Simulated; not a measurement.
# P2O7Cu2, BLYP: a self-consistent calculation at fixed positions

Program: an electronic-structure code (development build), plane waves with its own PAW datasets. The cell is a slab in vacuum. It was generated, and needn't be a real material.

## Input

Lengths are in Å, energies in eV and positions fractional. Keys for the starting density, mixing and convergence are left out.

```yaml
crystal:
  lattice:
    - [5.41645, 0.0, 0.0]
    - [-0.92512, -5.358868, 0.0]
    - [0.0, 0.0, 16.809593]
  atoms:
    - { symbol: P, position: [0.214255, 0.210992, 0.010454] }
    - { symbol: P, position: [0.988898, 0.996526, 0.223275] }
    - { symbol: O, position: [0.210182, 0.220159, 0.248329] }
    - { symbol: O, position: [0.101019, 0.407324, 0.059248] }
    - { symbol: O, position: [0.794078, 0.106562, 0.177659] }
    - { symbol: O, position: [0.103037, 0.802205, 0.17516] }
    - { symbol: O, position: [0.403704, 0.101358, 0.058251] }
    - { symbol: O, position: [0.537252, 0.541706, 0.191684] }
    - { symbol: O, position: [0.659316, 0.666449, 0.044449] }
    - { symbol: Cu, position: [0.782872, 0.417299, 0.117308] }
    - { symbol: Cu, position: [0.412101, 0.796063, 0.11901] }
kpoints:
  mp_grid: { grid: [4, 4, 1], shift: [0.5, 0.5, 0.0] }
magnetization:
  spin_polarized: false
scf:
  occupations: { method: fermi_dirac }
hamiltonian:
  pseudopotentials: { kind: paw }
  xc: blyp
basis:
  ecutwfc: 420
```

## Result

- Free energy: -18764.4343 eV per cell, -1705.8577 eV per atom (its zero depends on the PAW datasets)
- Energy extrapolated to zero smearing: -18764.3215 eV per cell
- Valence electrons: 90
- k-points at the start of the run: 8
- Spin: not polarised

Electrons near each atom are the smooth valence density's integral over a sphere (radii in Å: P 1.39, O 0.95, Cu 1.40). The spheres may overlap, only waves up to 11 Å⁻¹ are summed, and the values aren't ionic charges.

| Atom | Electrons |
|---|---|
| P 1 | 6.81 |
| P 2 | 7.92 |
| O 3 | 5.60 |
| O 4 | 5.81 |
| O 5 | 5.86 |
| O 6 | 5.83 |
| O 7 | 5.87 |
| O 8 | 5.33 |
| O 9 | 5.37 |
| Cu 10 | 18.56 |
| Cu 11 | 18.64 |

Long-wave Fourier components of the smooth valence density, as its integral over the cell times exp(-iG·r), in electrons:

| h k l | d, Å | Re | Im |
|---|---|---|---|
| 0 0 1 | 16.810 | 57.5 | -58.5 |
| 0 0 2 | 8.405 | -0.28 | -62.1 |
| 0 0 3 | 5.603 | -26.5 | -28.8 |
| 0 1 0 | 5.359 | -7.01 | 0.85 |
| 1 0 0 | 5.338 | -8.17 | 0.74 |
| 0 1 1 | 5.106 | -6.26 | 5.40 |
| 0 1 -1 | 5.106 | -9.64 | -0.18 |
| 1 0 1 | 5.087 | -7.22 | 5.94 |
| 1 0 -1 | 5.087 | -10.5 | -1.14 |
| 0 1 2 | 4.519 | 1.88 | 9.08 |
| 0 1 -2 | 4.519 | -14.0 | -8.45 |
| 1 0 2 | 4.506 | 1.46 | 10.2 |
| 1 0 -2 | 4.506 | -13.7 | -9.71 |
| 0 0 4 | 4.202 | -21.0 | -4.16 |

This state isn't known to be the ground state.
